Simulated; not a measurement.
# Mg3Sb2, PBE: a self-consistent calculation at fixed positions

Program: an electronic-structure code (development build), plane waves with its own PAW datasets. The cell is strained, with displaced atoms. It was generated, and needn't be a real material.

## Input

Lengths are in Å, energies in eV and positions fractional. Keys for the starting density, mixing and convergence are left out.

```yaml
crystal:
  lattice:
    - [2.225024, 3.866792, -0.00026]
    - [-2.239728, 3.875281, -0.000249]
    - [-1.7e-05, -0.000465, 7.048578]
  atoms:
    - { symbol: Mg, position: [0.990742, 0.988834, 0.011425] }
    - { symbol: Sb, position: [0.3273, 0.335455, 0.228254] }
    - { symbol: Sb, position: [0.687102, 0.659673, 0.762452] }
    - { symbol: Mg, position: [0.322569, 0.340375, 0.615682] }
    - { symbol: Mg, position: [0.677485, 0.660216, 0.376038] }
kpoints:
  mp_grid: { grid: [5, 5, 3], shift: [0.0, 0.5, 0.0] }
magnetization:
  spin_polarized: false
scf:
  occupations: { method: fermi_dirac }
  lower_state_search: "off"
hamiltonian:
  pseudopotentials: { kind: paw }
  xc: pbe
basis:
  ecutwfc: 420
```

## Result

- Free energy: -18741.9499 eV per cell, -3748.3900 eV per atom (its zero depends on the PAW datasets)
- Energy extrapolated to zero smearing: -18741.9468 eV per cell
- Valence electrons: 60
- k-points at the start of the run: 38
- Spin: not polarised

Electrons near each atom are the smooth valence density's integral over a sphere (radii in Å: Mg 1.40, Sb 1.40). The spheres may overlap, only waves up to 11 Å⁻¹ are summed, and the values aren't ionic charges.

| Atom | Electrons |
|---|---|
| Mg 1 | 8.75 |
| Sb 2 | 13.35 |
| Sb 3 | 13.33 |
| Mg 4 | 9.07 |
| Mg 5 | 9.06 |

Long-wave Fourier components of the smooth valence density, as its integral over the cell times exp(-iG·r), in electrons:

| h k l | d, Å | Re | Im |
|---|---|---|---|
| 0 0 1 | 7.049 | -1.37 | -0.89 |
| 0 1 0 | 3.874 | -12.0 | 0.39 |
| 1 1 0 | 3.871 | -12.2 | 1.38 |
| 1 0 0 | 3.861 | -8.27 | 0.87 |
| 0 0 2 | 3.524 | -11.3 | -2.20 |
| 0 1 -1 | 3.395 | 20.2 | 0.91 |
| 0 1 1 | 3.395 | 4.08 | -0.45 |
| 1 1 -1 | 3.393 | 4.10 | 2.13 |
| 1 1 1 | 3.393 | 19.7 | 0.34 |
| 1 0 -1 | 3.387 | 19.7 | -0.17 |
| 1 0 1 | 3.386 | 2.71 | 0.57 |
| 0 1 -2 | 2.607 | 27.9 | 0.38 |
| 0 1 2 | 2.607 | 0.14 | -0.68 |
| 1 1 -2 | 2.606 | 0.18 | 1.93 |

This state isn't known to be the ground state.
